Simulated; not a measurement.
# S4CdAl2, r2SCAN: a self-consistent calculation at fixed positions

Program: an electronic-structure code (development build), plane waves with its own PAW datasets. The cell is strained, with displaced atoms. It was generated, and needn't be a real material.

## Input

Lengths are in Å, energies in eV and positions fractional. Keys for the starting density, mixing and convergence are left out.

```yaml
crystal:
  lattice:
    - [-0.006691, 5.481478, 0.035535]
    - [5.555901, -0.006691, -0.09469]
    - [2.862419, 2.704438, -5.185249]
  atoms:
    - { symbol: S, position: [0.357893, 0.369713, 0.75177] }
    - { symbol: S, position: [0.614593, 0.107934, 0.253374] }
    - { symbol: S, position: [0.888067, 0.874668, 0.735378] }
    - { symbol: S, position: [0.115328, 0.631308, 0.257302] }
    - { symbol: Cd, position: [0.494567, 0.499804, 0.995235] }
    - { symbol: Al, position: [0.740075, 0.257902, 0.501466] }
    - { symbol: Al, position: [0.983769, 0.979883, 0.020536] }
kpoints:
  mp_grid: { grid: [4, 4, 4], shift: [0.5, 0.5, 0.0] }
magnetization:
  spin_polarized: false
scf:
  occupations: { method: fermi_dirac }
  lower_state_search: "off"
hamiltonian:
  pseudopotentials: { kind: paw }
  xc: r2scan
basis:
  ecutwfc: 500
```

## Result

- Free energy: -12979.4971 eV per cell, -1854.2139 eV per atom (its zero depends on the PAW datasets)
- Energy extrapolated to zero smearing: -12979.4971 eV per cell
- Valence electrons: 50
- k-points at the start of the run: 32
- Spin: not polarised

Electrons near each atom are the smooth valence density's integral over a sphere (radii in Å: S 1.32, Cd 1.40, Al 1.40). The spheres may overlap, only waves up to 11 Å⁻¹ are summed, and the values aren't ionic charges.

| Atom | Electrons |
|---|---|
| S 1 | 5.46 |
| S 2 | 5.45 |
| S 3 | 5.43 |
| S 4 | 5.50 |
| Cd 5 | 19.03 |
| Al 6 | 2.12 |
| Al 7 | 2.26 |

Long-wave Fourier components of the smooth valence density, as its integral over the cell times exp(-iG·r), in electrons:

| h k l | d, Å | Re | Im |
|---|---|---|---|
| 0 0 1 | 5.153 | 16.4 | 0.35 |
| 0 1 1 | 4.960 | -15.0 | 0.09 |
| 1 0 0 | 4.865 | -14.8 | 0.36 |
| 0 1 0 | 4.821 | -14.8 | -0.84 |
| 1 0 1 | 4.814 | -15.1 | -2.11 |
| 1 -1 0 | 3.905 | 15.4 | 0.11 |
| 1 1 1 | 3.897 | 15.3 | 1.04 |
| 1 -1 -1 | 3.163 | 15.1 | -11.5 |
| 1 1 2 | 3.131 | 15.6 | -10.2 |
| 1 1 0 | 3.086 | 13.9 | 11.8 |
| 1 -1 1 | 3.064 | 14.3 | 11.9 |
| 0 1 2 | 2.967 | -13.0 | -1.75 |
| 1 0 -1 | 2.928 | -13.5 | -0.62 |
| 1 0 2 | 2.894 | -12.7 | -1.02 |

This state isn't known to be the ground state.
